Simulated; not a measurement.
# Ag6Sn2, PBE with spin-orbit coupling: a self-consistent calculation at fixed positions

Program: an electronic-structure code (development build), plane waves with its own PAW datasets. The cell is strained, with displaced atoms. It was generated, and needn't be a real material.

## Input

Lengths are in Å, energies in eV and positions fractional. Keys for the starting density, mixing and convergence are left out.

```yaml
crystal:
  lattice:
    - [5.852538, -0.033575, 0.051759]
    - [-0.026893, 4.824262, -0.058806]
    - [0.044962, -0.063777, 5.080166]
  atoms:
    - { symbol: Ag, position: [0.016952, 0.261152, 0.637181] }
    - { symbol: Ag, position: [0.501358, 0.214995, 0.622109] }
    - { symbol: Ag, position: [0.513823, 0.757622, 0.367084] }
    - { symbol: Ag, position: [0.959586, 0.74482, 0.329033] }
    - { symbol: Ag, position: [0.276314, 0.683168, 0.860016] }
    - { symbol: Ag, position: [0.751734, 0.248053, 0.171228] }
    - { symbol: Sn, position: [0.280676, 0.229604, 0.186348] }
    - { symbol: Sn, position: [0.794609, 0.84019, 0.907514] }
kpoints:
  mp_grid: { grid: [3, 4, 4], shift: [0.5, 0.0, 0.5] }
magnetization:
  noncollinear: true
  spin_orbit: true
scf:
  occupations: { method: fermi_dirac }
hamiltonian:
  pseudopotentials: { kind: paw_fr }
  xc: pbe
basis:
  ecutwfc: 420
```

## Result

- Free energy: -57607.6252 eV per cell, -7200.9531 eV per atom (its zero depends on the PAW datasets)
- Energy extrapolated to zero smearing: -57607.5897 eV per cell
- Valence electrons: 142
- k-points at the start of the run: 24
- Spin: spinor wavefunctions, with every site's spin moment under 0.01 μB

Electrons near each atom are the smooth valence density's integral over a sphere (radii in Å: Ag 1.40, Sn 1.40). The spheres may overlap, only waves up to 11 Å⁻¹ are summed, and the values aren't ionic charges.

| Atom | Electrons |
|---|---|
| Ag 1 | 18.15 |
| Ag 2 | 18.25 |
| Ag 3 | 18.24 |
| Ag 4 | 18.28 |
| Ag 5 | 18.10 |
| Ag 6 | 18.36 |
| Sn 7 | 12.37 |
| Sn 8 | 12.55 |

Long-wave Fourier components of the smooth valence density, as its integral over the cell times exp(-iG·r), in electrons:

| h k l | d, Å | Re | Im |
|---|---|---|---|
| 1 0 0 | 5.852 | -2.16 | 4.04 |
| 0 0 1 | 5.078 | -9.10 | -8.66 |
| 0 1 0 | 4.823 | 3.60 | -2.62 |
| 1 0 1 | 3.869 | 19.5 | 0.64 |
| 1 0 -1 | 3.803 | -11.1 | -0.28 |
| 1 -1 0 | 3.742 | -7.12 | 8.72 |
| 1 1 0 | 3.702 | 0.86 | 10.8 |
| 0 1 -1 | 3.541 | -8.63 | 9.03 |
| 0 1 1 | 3.455 | 7.05 | 5.60 |
| 1 -1 1 | 3.057 | -14.5 | -0.74 |
| 1 1 -1 | 3.003 | 15.3 | 5.50 |
| 1 1 1 | 2.980 | 9.26 | 12.9 |
| 1 -1 -1 | 2.970 | 8.11 | 7.76 |
| 2 0 0 | 2.926 | 9.26 | 12.6 |

This state isn't known to be the ground state.
